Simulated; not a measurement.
# Ag3BO3, r2SCAN: a self-consistent calculation at fixed positions

Program: an electronic-structure code (development build), plane waves with its own PAW datasets. The cell is strained, with displaced atoms. It was generated, and needn't be a real material.

## Input

Lengths are in Å, energies in eV and positions fractional. Keys for the starting density, mixing and convergence are left out.

```yaml
crystal:
  lattice:
    - [5.126798, 2.973096, 1.157368]
    - [-5.112903, 2.933036, 1.19781]
    - [-0.027745, -5.88066, 1.113172]
  atoms:
    - { symbol: Ag, position: [0.463003, 0.487629, 0.985285] }
    - { symbol: Ag, position: [0.972247, 0.475488, 0.481265] }
    - { symbol: Ag, position: [0.498841, 0.95111, 0.471567] }
    - { symbol: B, position: [0.051601, 0.034383, 0.040282] }
    - { symbol: O, position: [0.904999, 0.170012, 0.029719] }
    - { symbol: O, position: [0.989146, 0.860461, 0.146765] }
    - { symbol: O, position: [0.153937, 0.036614, 0.908229] }
kpoints:
  mp_grid: { grid: [6, 6, 6], shift: [0.0, 0.5, 0.5] }
magnetization:
  spin_polarized: false
scf:
  occupations: { method: gaussian, width: 0.0171 }
  lower_state_search: "off"
hamiltonian:
  pseudopotentials: { kind: paw }
  xc: r2scan
basis:
  ecutwfc: 500
```

## Result

- Free energy: -24671.8353 eV per cell, -3524.5479 eV per atom (its zero depends on the PAW datasets)
- Energy extrapolated to zero smearing: -24671.8352 eV per cell
- Valence electrons: 78
- k-points at the start of the run: 108
- Spin: not polarised

Electrons near each atom are the smooth valence density's integral over a sphere (radii in Å: Ag 1.40, B 1.15, O 0.95). The spheres may overlap, only waves up to 11 Å⁻¹ are summed, and the values aren't ionic charges.

| Atom | Electrons |
|---|---|
| Ag 1 | 17.91 |
| Ag 2 | 17.85 |
| Ag 3 | 17.88 |
| B 4 | 5.65 |
| O 5 | 5.77 |
| O 6 | 5.73 |
| O 7 | 6.01 |

Long-wave Fourier components of the smooth valence density, as its integral over the cell times exp(-iG·r), in electrons:

| h k l | d, Å | Re | Im |
|---|---|---|---|
| 1 0 -1 | 5.122 | -7.11 | -3.11 |
| 1 -1 0 | 5.120 | -6.27 | 4.59 |
| 0 1 -1 | 5.087 | -7.97 | -3.98 |
| 0 1 0 | 3.244 | -2.54 | -0.90 |
| 1 0 0 | 3.231 | -0.60 | -2.20 |
| 0 0 1 | 3.212 | -0.34 | -5.06 |
| 2 -1 -1 | 2.963 | -11.5 | 3.03 |
| 1 1 -2 | 2.944 | -14.4 | -1.17 |
| 1 -2 1 | 2.943 | -15.4 | -6.72 |
| 1 1 -1 | 2.747 | 37.8 | 5.02 |
| 1 -1 -1 | 2.734 | 39.0 | -5.30 |
| 1 -1 1 | 2.708 | 39.4 | 2.06 |
| 2 0 -2 | 2.561 | 27.5 | 7.92 |
| 2 -2 0 | 2.560 | 28.0 | -11.4 |

This state isn't known to be the ground state.
